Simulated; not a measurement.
# N4S4C3Eu2, PBE: a self-consistent calculation at fixed positions

Program: an electronic-structure code (development build), plane waves with its own PAW datasets. The cell is a crystal's, with a point defect. It was generated, and needn't be a real material.

## Input

Lengths are in Å, energies in eV and positions fractional. Keys for the starting density, mixing and convergence are left out.

```yaml
crystal:
  lattice:
    - [4.921046, 3.313837, 0.009535]
    - [4.916147, -3.306577, -0.001868]
    - [0.219541, -0.013904, -8.224024]
  atoms:
    - { symbol: "N", position: [0.720484, 0.171446, 0.447462] }
    - { symbol: "N", position: [0.843573, 0.289418, 0.042232] }
    - { symbol: "N", position: [0.287304, 0.834646, 0.552858] }
    - { symbol: "N", position: [0.167101, 0.724015, 0.955108] }
    - { symbol: S, position: [0.235759, 0.349731, 0.310519] }
    - { symbol: S, position: [0.63751, 0.762712, 0.169171] }
    - { symbol: S, position: [0.76264, 0.637851, 0.681616] }
    - { symbol: S, position: [0.368672, 0.224676, 0.825348] }
    - { symbol: C, position: [0.518329, 0.236405, 0.40888] }
    - { symbol: C, position: [0.489178, 0.755232, 0.602052] }
    - { symbol: C, position: [0.253305, 0.519849, 0.908735] }
    - { symbol: Eu, position: [0.097227, 0.906704, 0.234645] }
    - { symbol: Eu, position: [0.918695, 0.09011, 0.747845] }
kpoints:
  mp_grid: { grid: [4, 4, 3], shift: [0.5, 0.0, 0.5] }
magnetization:
  spin_polarized: false
scf:
  occupations: { method: fermi_dirac }
  lower_state_search: "off"
hamiltonian:
  pseudopotentials: { kind: paw }
  xc: pbe
basis:
  ecutwfc: 420
```

## Result

- Free energy: -23416.7994 eV per cell, -1801.2923 eV per atom (its zero depends on the PAW datasets)
- Energy extrapolated to zero smearing: -23415.9227 eV per cell
- Valence electrons: 90
- k-points at the start of the run: 24
- Spin: not polarised

Electrons near each atom are the smooth valence density's integral over a sphere (radii in Å: N 1.02, S 1.32, C 1.06, Eu 1.40). The spheres may overlap, only waves up to 11 Å⁻¹ are summed, and the values aren't ionic charges.

| Atom | Electrons |
|---|---|
| N 1 | 5.34 |
| N 2 | 4.27 |
| N 3 | 5.29 |
| N 4 | 5.29 |
| S 5 | 5.42 |
| S 6 | 4.96 |
| S 7 | 5.62 |
| S 8 | 5.40 |
| C 9 | 4.70 |
| C 10 | 4.77 |
| C 11 | 4.56 |
| Eu 12 | 14.54 |
| Eu 13 | 14.57 |

Long-wave Fourier components of the smooth valence density, as its integral over the cell times exp(-iG·r), in electrons:

| h k l | d, Å | Re | Im |
|---|---|---|---|
| 0 0 1 | 8.224 | -0.53 | 2.15 |
| 1 0 0 | 5.496 | 13.9 | -4.06 |
| 0 1 0 | 5.488 | 18.0 | 0.45 |
| 1 1 0 | 4.917 | 25.0 | 0.63 |
| 0 1 1 | 4.602 | 1.91 | 0.07 |
| 1 0 1 | 4.594 | -0.22 | -3.27 |
| 1 0 -1 | 4.545 | 17.6 | -3.81 |
| 0 1 -1 | 4.529 | -11.7 | 2.67 |
| 1 1 1 | 4.269 | 2.99 | 2.66 |
| 1 1 -1 | 4.173 | -1.66 | 1.51 |
| 0 0 2 | 4.112 | -16.6 | -0.53 |
| 0 1 2 | 3.318 | -0.58 | -3.40 |
| 1 0 2 | 3.311 | -7.52 | -1.58 |
| 1 -1 0 | 3.310 | 2.53 | 1.53 |

This state isn't known to be the ground state.
